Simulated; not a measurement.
# Al4Pt4, a composed functional: a self-consistent calculation at fixed positions

Program: an electronic-structure code (development build), plane waves with its own PAW datasets. The cell is a known structure type with other elements put in, at an estimated volume. It was generated, and needn't be a real material.

## Input

Lengths are in Å, energies in eV and positions fractional. Keys for the starting density, mixing and convergence are left out.

```yaml
crystal:
  lattice:
    - [6.165966, 0.0, 0.0]
    - [0.0, 3.206981, 0.0]
    - [-0.33382, 0.0, 6.085132]
  atoms:
    - { symbol: Al, position: [0.318, 0.25, 0.9211] }
    - { symbol: Al, position: [0.682, 0.75, 0.0789] }
    - { symbol: Pt, position: [0.4737, 0.25, 0.3092] }
    - { symbol: Pt, position: [0.5263, 0.75, 0.6908] }
    - { symbol: Pt, position: [0.0076, 0.25, 0.1871] }
    - { symbol: Pt, position: [0.9924, 0.75, 0.8129] }
    - { symbol: Al, position: [0.8215, 0.25, 0.5492] }
    - { symbol: Al, position: [0.1785, 0.75, 0.4508] }
kpoints:
  mp_grid: { grid: [2, 4, 2], shift: [0, 0, 0] }
magnetization:
  spin_polarized: false
scf:
  occupations: { method: fermi_dirac, width: 0.0909 }
hamiltonian:
  pseudopotentials: { kind: paw }
  xc: { preset: r2scan0, exx: 0.329 }
basis:
  ecutwfc: 500
```

## Result

The hybrid ran on the mesh above. Its free energy and density were then corrected to a 3×6×3 mesh, by adding the change that an r2SCAN run showed between the two meshes.

- Free energy: -52297.9065 eV per cell, -6537.2383 eV per atom (its zero depends on the PAW datasets)
- Valence electrons: 84
- k-points at the start of the run: 12
- Spin: not polarised

Electrons near each atom are the smooth valence density's integral over a sphere (radii in Å: Al 1.40, Pt 1.40). The spheres may overlap, only waves up to 11 Å⁻¹ are summed, and the values aren't ionic charges.

| Atom | Electrons |
|---|---|
| Al 1 | 2.45 |
| Al 2 | 2.45 |
| Pt 3 | 17.32 |
| Pt 4 | 17.32 |
| Pt 5 | 17.34 |
| Pt 6 | 17.34 |
| Al 7 | 2.58 |
| Al 8 | 2.58 |

Long-wave Fourier components of the smooth valence density, as the integral over the cell of the density times exp(-iG·r), in electrons:

| h k l | d, Å | Re | Im |
|---|---|---|---|
| 1 0 0 | 6.157 | 0.48 | 0.00 |
| 0 0 1 | 6.085 | 0.39 | 0.00 |
| 1 0 -1 | 4.452 | 24.1 | 0.00 |
| 1 0 1 | 4.214 | 13.4 | 0.00 |
| 2 0 0 | 3.078 | 42.1 | 0.00 |
| 0 0 2 | 3.043 | -30.6 | 0.00 |
| 1 1 0 | 2.844 | -4.33 | 0.00 |
| 1 -1 0 | 2.844 | 4.33 | 0.00 |
| 0 1 1 | 2.837 | -37.8 | 0.00 |
| 0 1 -1 | 2.837 | 37.8 | 0.00 |
| 2 0 -1 | 2.810 | -3.16 | 0.00 |
| 1 0 -2 | 2.789 | -1.83 | 0.00 |
| 2 0 1 | 2.688 | 4.57 | 0.00 |
| 1 0 2 | 2.670 | 2.53 | 0.00 |

This state isn't known to be the ground state.
